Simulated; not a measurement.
# VRh3OSnC3, r2SCAN: a self-consistent calculation at fixed positions

Program: an electronic-structure code (development build), plane waves with its own PAW datasets. The cell is a stack of two films. It was generated, and needn't be a real material.

## Input

Lengths are in Å, energies in eV and positions fractional. Keys for the starting density, mixing and convergence are left out.

```yaml
crystal:
  lattice:
    - [3.878279, 0.00356, -0.055447]
    - [0.00356, 3.847101, 0.036394]
    - [-0.127406, 0.083628, 8.828775]
  atoms:
    - { symbol: V, position: [0.760642, 0.173113, 0.121079] }
    - { symbol: Rh, position: [0.794339, 0.701548, 0.314724] }
    - { symbol: Rh, position: [0.285864, 0.112652, 0.298206] }
    - { symbol: Rh, position: [0.339651, 0.672837, 0.11348] }
    - { symbol: O, position: [0.758801, 0.730188, 0.614367] }
    - { symbol: Sn, position: [0.312488, 0.249137, 0.850911] }
    - { symbol: C, position: [0.853319, 0.783406, 0.828591] }
    - { symbol: C, position: [0.364838, 0.765293, 0.555256] }
    - { symbol: C, position: [0.828186, 0.213019, 0.594906] }
kpoints:
  mp_grid: { grid: [5, 5, 2], shift: [0.5, 0.0, 0.0] }
magnetization:
  spin_polarized: false
scf:
  occupations: { method: gaussian, width: 0.0221 }
  lower_state_search: "off"
hamiltonian:
  pseudopotentials: { kind: paw }
  xc: r2scan
basis:
  ecutwfc: 500
```

## Result

- Free energy: -29506.6784 eV per cell, -3278.5198 eV per atom (its zero depends on the PAW datasets)
- Energy extrapolated to zero smearing: -29506.6775 eV per cell
- Valence electrons: 96
- k-points at the start of the run: 26
- Spin: not polarised

Electrons near each atom are the smooth valence density's integral over a sphere (radii in Å: V 1.40, Rh 1.40, O 0.95, Sn 1.40, C 1.06). The spheres may overlap, only waves up to 11 Å⁻¹ are summed, and the values aren't ionic charges.

| Atom | Electrons |
|---|---|
| V 1 | 12.33 |
| Rh 2 | 16.35 |
| Rh 3 | 16.48 |
| Rh 4 | 16.51 |
| O 5 | 5.56 |
| Sn 6 | 12.05 |
| C 7 | 3.17 |
| C 8 | 3.25 |
| C 9 | 3.03 |

Long-wave Fourier components of the smooth valence density, as its integral over the cell times exp(-iG·r), in electrons:

| h k l | d, Å | Re | Im |
|---|---|---|---|
| 0 0 1 | 8.825 | 8.35 | -28.0 |
| 0 0 2 | 4.412 | -18.8 | -3.46 |
| 1 0 0 | 3.877 | -7.79 | -2.89 |
| 0 1 0 | 3.847 | 5.28 | 4.43 |
| 1 0 -1 | 3.588 | -6.52 | -12.0 |
| 0 1 1 | 3.551 | 4.62 | -12.3 |
| 1 0 1 | 3.513 | -5.50 | -7.41 |
| 0 1 -1 | 3.502 | -9.43 | -3.83 |
| 1 0 -2 | 2.955 | -9.58 | -1.97 |
| 0 0 3 | 2.942 | -1.05 | 5.20 |
| 0 1 2 | 2.927 | 3.03 | 6.05 |
| 0 1 -2 | 2.873 | -12.8 | -1.36 |
| 1 0 2 | 2.872 | 6.73 | 5.24 |
| 1 1 0 | 2.734 | -9.90 | -1.58 |

This state isn't known to be the ground state.
